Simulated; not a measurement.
# Rb2PbCl6, PBE: a self-consistent calculation at fixed positions

Program: an electronic-structure code (development build), plane waves with its own PAW datasets. The cell is strained, with displaced atoms. It was generated, and needn't be a real material.

## Input

Lengths are in Å, energies in eV and positions fractional. Keys for the starting density, mixing and convergence are left out.

```yaml
crystal:
  lattice:
    - [-0.055315, 4.831528, 5.047739]
    - [4.882438, -0.000219, 4.992643]
    - [4.934446, 4.82844, -0.052226]
  atoms:
    - { symbol: Rb, position: [0.236666, 0.262086, 0.247562] }
    - { symbol: Rb, position: [0.748639, 0.745146, 0.762286] }
    - { symbol: Pb, position: [0.997085, 0.005925, 0.007212] }
    - { symbol: Cl, position: [0.756825, 0.234724, 0.238591] }
    - { symbol: Cl, position: [0.252027, 0.753359, 0.240025] }
    - { symbol: Cl, position: [0.227, 0.75105, 0.774672] }
    - { symbol: Cl, position: [0.751579, 0.246863, 0.760851] }
    - { symbol: Cl, position: [0.240937, 0.235543, 0.768448] }
    - { symbol: Cl, position: [0.763935, 0.751295, 0.231232] }
kpoints:
  mp_grid: { grid: [3, 3, 3], shift: [0.0, 0.5, 0.0] }
magnetization:
  spin_polarized: false
scf:
  occupations: { method: fermi_dirac }
  lower_state_search: "off"
hamiltonian:
  pseudopotentials: { kind: paw }
  xc: pbe
basis:
  ecutwfc: 420
```

## Result

- Free energy: -24928.2685 eV per cell, -2769.8076 eV per atom (its zero depends on the PAW datasets)
- Energy extrapolated to zero smearing: -24928.2685 eV per cell
- Valence electrons: 74
- k-points at the start of the run: 14
- Spin: not polarised

Electrons near each atom are the smooth valence density's integral over a sphere (radii in Å: Rb 1.40, Pb 1.40, Cl 1.28). The spheres may overlap, only waves up to 11 Å⁻¹ are summed, and the values aren't ionic charges.

| Atom | Electrons |
|---|---|
| Rb 1 | 7.45 |
| Rb 2 | 7.45 |
| Pb 3 | 12.42 |
| Cl 4 | 6.33 |
| Cl 5 | 6.29 |
| Cl 6 | 6.27 |
| Cl 7 | 6.28 |
| Cl 8 | 6.28 |
| Cl 9 | 6.26 |

Long-wave Fourier components of the smooth valence density, as the integral over the cell of the density times exp(-iG·r), in electrons:

| h k l | d, Å | Re | Im |
|---|---|---|---|
| 1 0 0 | 5.741 | 13.7 | 0.26 |
| 0 0 1 | 5.736 | 15.4 | -0.56 |
| 0 1 0 | 5.659 | 11.9 | -0.28 |
| 1 1 1 | 5.658 | 12.2 | -0.59 |
| 1 1 0 | 5.045 | 8.71 | 0.12 |
| 0 1 1 | 4.935 | 8.77 | 0.21 |
| 1 0 1 | 4.830 | 8.61 | -0.38 |
| 1 0 -1 | 3.567 | 10.3 | 0.61 |
| 1 2 1 | 3.491 | 9.86 | -2.72 |
| 2 1 1 | 3.490 | 9.72 | 0.99 |
| 0 1 -1 | 3.488 | 9.85 | 0.52 |
| 1 -1 0 | 3.453 | 9.73 | 0.71 |
| 1 1 2 | 3.451 | 9.81 | -1.02 |
| 2 1 0 | 3.043 | 6.75 | 0.12 |

This state isn't known to be the ground state.
